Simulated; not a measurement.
# K2Cd8P6, a composed functional: a self-consistent calculation at fixed positions

Program: an electronic-structure code (development build), plane waves with its own PAW datasets. The cell is a slab in vacuum. It was generated, and needn't be a real material.

## Input

Lengths are in Å, energies in eV and positions fractional. Keys for the starting density, mixing and convergence are left out.

```yaml
crystal:
  lattice:
    - [11.870198, 0.0, 0.0]
    - [0.786559, -4.388417, 0.0]
    - [0.0, 0.0, 23.51317211]
  atoms:
    - { symbol: K, position: [0.496945, 0.446818, 0.3614995] }
    - { symbol: K, position: [0.45856, 0.000349, 0.51558461] }
    - { symbol: Cd, position: [0.247329, 0.596951, 0.45125761] }
    - { symbol: Cd, position: [0.20733, 0.126565, 0.60579874] }
    - { symbol: Cd, position: [0.709193, 0.853037, 0.4239833] }
    - { symbol: Cd, position: [0.668469, 0.3788, 0.58034438] }
    - { symbol: Cd, position: [0.872355, 0.281337, 0.48617138] }
    - { symbol: Cd, position: [0.832227, 0.800258, 0.6385005] }
    - { symbol: Cd, position: [0.082969, 0.157316, 0.39286143] }
    - { symbol: Cd, position: [0.039841, 0.671661, 0.54544306] }
    - { symbol: P, position: [0.657578, 0.390937, 0.47451408] }
    - { symbol: P, position: [0.613653, 0.915423, 0.63133949] }
    - { symbol: P, position: [0.300809, 0.062618, 0.40067948] }
    - { symbol: P, position: [0.25553, 0.589581, 0.5611315] }
    - { symbol: P, position: [0.977759, 0.722269, 0.4380445] }
    - { symbol: P, position: [0.939995, 0.230697, 0.59482422] }
kpoints:
  mp_grid: { grid: [2, 4, 1], shift: [0.5, 0.0, 0.0] }
magnetization:
  spin_polarized: false
scf:
  occupations: { method: gaussian, width: 0.0902 }
  lower_state_search: "off"
hamiltonian:
  pseudopotentials: { kind: paw }
  xc:
    exchange: { pbe: { weight: 1.0, kappa: 1.163, mu: 0.1715 } }
    correlation: pbesol
efield:
  axis: 3
  dipole_correction: true
  amplitude: -0.115
basis:
  ecutwfc: 420
```

## Result

- Free energy: -73387.0459 eV per cell, -4586.6904 eV per atom (its zero depends on the PAW datasets)
- Energy extrapolated to zero smearing: -73387.0456 eV per cell
- Valence electrons: 208
- k-points at the start of the run: 4
- Spin: not polarised

Electrons near each atom are the smooth valence density's integral over a sphere (radii in Å: K 1.40, Cd 1.40, P 1.39). The spheres may overlap, only waves up to 11 Å⁻¹ are summed, and the values aren't ionic charges.

| Atom | Electrons |
|---|---|
| K 1 | 7.83 |
| K 2 | 7.85 |
| Cd 3 | 18.78 |
| Cd 4 | 18.70 |
| Cd 5 | 18.70 |
| Cd 6 | 18.80 |
| Cd 7 | 18.76 |
| Cd 8 | 18.68 |
| Cd 9 | 18.67 |
| Cd 10 | 18.78 |
| P 11 | 4.51 |
| P 12 | 4.28 |
| P 13 | 4.39 |
| P 14 | 4.51 |
| P 15 | 4.36 |
| P 16 | 4.36 |

Long-wave Fourier components of the smooth valence density, as its integral over the cell times exp(-iG·r), in electrons:

| h k l | d, Å | Re | Im |
|---|---|---|---|
| 0 0 1 | 23.513 | -177 | 10.3 |
| 0 0 2 | 11.757 | 99.5 | -11.9 |
| 1 0 0 | 11.684 | 34.2 | 11.7 |
| 1 0 1 | 10.463 | -43.5 | -2.12 |
| 1 0 -1 | 10.463 | -16.8 | -14.8 |
| 1 0 2 | 8.287 | 36.0 | -5.47 |
| 1 0 -2 | 8.287 | 3.50 | 9.17 |
| 0 0 3 | 7.838 | -15.8 | 3.09 |
| 1 0 3 | 6.509 | -14.0 | 4.28 |
| 1 0 -3 | 6.509 | -0.55 | -0.38 |
| 0 0 4 | 5.878 | -38.8 | 10.1 |
| 2 0 0 | 5.842 | -30.6 | -21.4 |
| 2 0 1 | 5.670 | 19.5 | 5.22 |
| 2 0 -1 | 5.670 | 31.4 | 31.0 |

This state isn't known to be the ground state.
